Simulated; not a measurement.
# Pt2Si2Sm, r2SCAN: a self-consistent calculation at fixed positions

Program: an electronic-structure code (development build), plane waves with its own PAW datasets. The cell is a known structure type with other elements put in, at an estimated volume. It was generated, and needn't be a real material.

## Input

Lengths are in Å, energies in eV and positions fractional. Keys for the starting density, mixing and convergence are left out.

```yaml
crystal:
  lattice:
    - [0.0, 4.228094, 0.0]
    - [4.228094, 0.0, 0.0]
    - [2.114047, 2.114047, -4.884682]
  atoms:
    - { symbol: Pt, position: [0.75, 0.25, 0.5] }
    - { symbol: Pt, position: [0.25, 0.75, 0.5] }
    - { symbol: Si, position: [0.375, 0.375, 0.25] }
    - { symbol: Si, position: [0.625, 0.625, 0.75] }
    - { symbol: Sm, position: [0.0, 0.0, 0.0] }
kpoints:
  mp_grid: { grid: [5, 5, 4], shift: [0.0, 0.0, 0.0] }
magnetization:
  spin_polarized: false
scf:
  occupations: { method: tetrahedron }
hamiltonian:
  pseudopotentials: { kind: paw }
  xc: r2scan
basis:
  ecutwfc: 500
```

## Result

- Free energy: -34610.0957 eV per cell, -6922.0191 eV per atom (its zero depends on the PAW datasets)
- Valence electrons: 60
- k-points at the start of the run: 51 (the crystal's symmetry wasn't imposed)
- Spin: not polarised

Electrons near each atom are the smooth valence density's integral over a sphere (radii in Å: Pt 1.40, Si 1.40, Sm 1.40). The spheres may overlap, only waves up to 11 Å⁻¹ are summed, and the values aren't ionic charges.

| Atom | Electrons |
|---|---|
| Pt 1 | 17.29 |
| Pt 2 | 17.29 |
| Si 3 | 3.81 |
| Si 4 | 3.81 |
| Sm 5 | 13.69 |

Long-wave Fourier components of the smooth valence density, as its integral over the cell times exp(-iG·r), in electrons:

| h k l | d, Å | Re | Im |
|---|---|---|---|
| 0 0 1 | 4.885 | -17.2 | 0.00 |
| 0 1 0 | 3.880 | 8.04 | 0.00 |
| 0 1 1 | 3.880 | 8.04 | 0.00 |
| 1 0 0 | 3.880 | 8.04 | 0.00 |
| 1 0 1 | 3.880 | 8.04 | 0.00 |
| 1 1 1 | 2.990 | -11.1 | 0.00 |
| 1 -1 0 | 2.990 | -11.1 | 0.00 |
| 0 1 2 | 2.580 | 8.19 | 0.00 |
| 0 1 -1 | 2.580 | 8.19 | 0.00 |
| 1 0 2 | 2.580 | 8.19 | 0.00 |
| 1 0 -1 | 2.580 | 8.19 | 0.00 |
| 1 1 0 | 2.550 | 25.5 | 0.00 |
| 1 1 2 | 2.550 | 25.5 | 0.00 |
| 1 -1 1 | 2.550 | 25.5 | 0.00 |

This state isn't known to be the ground state.
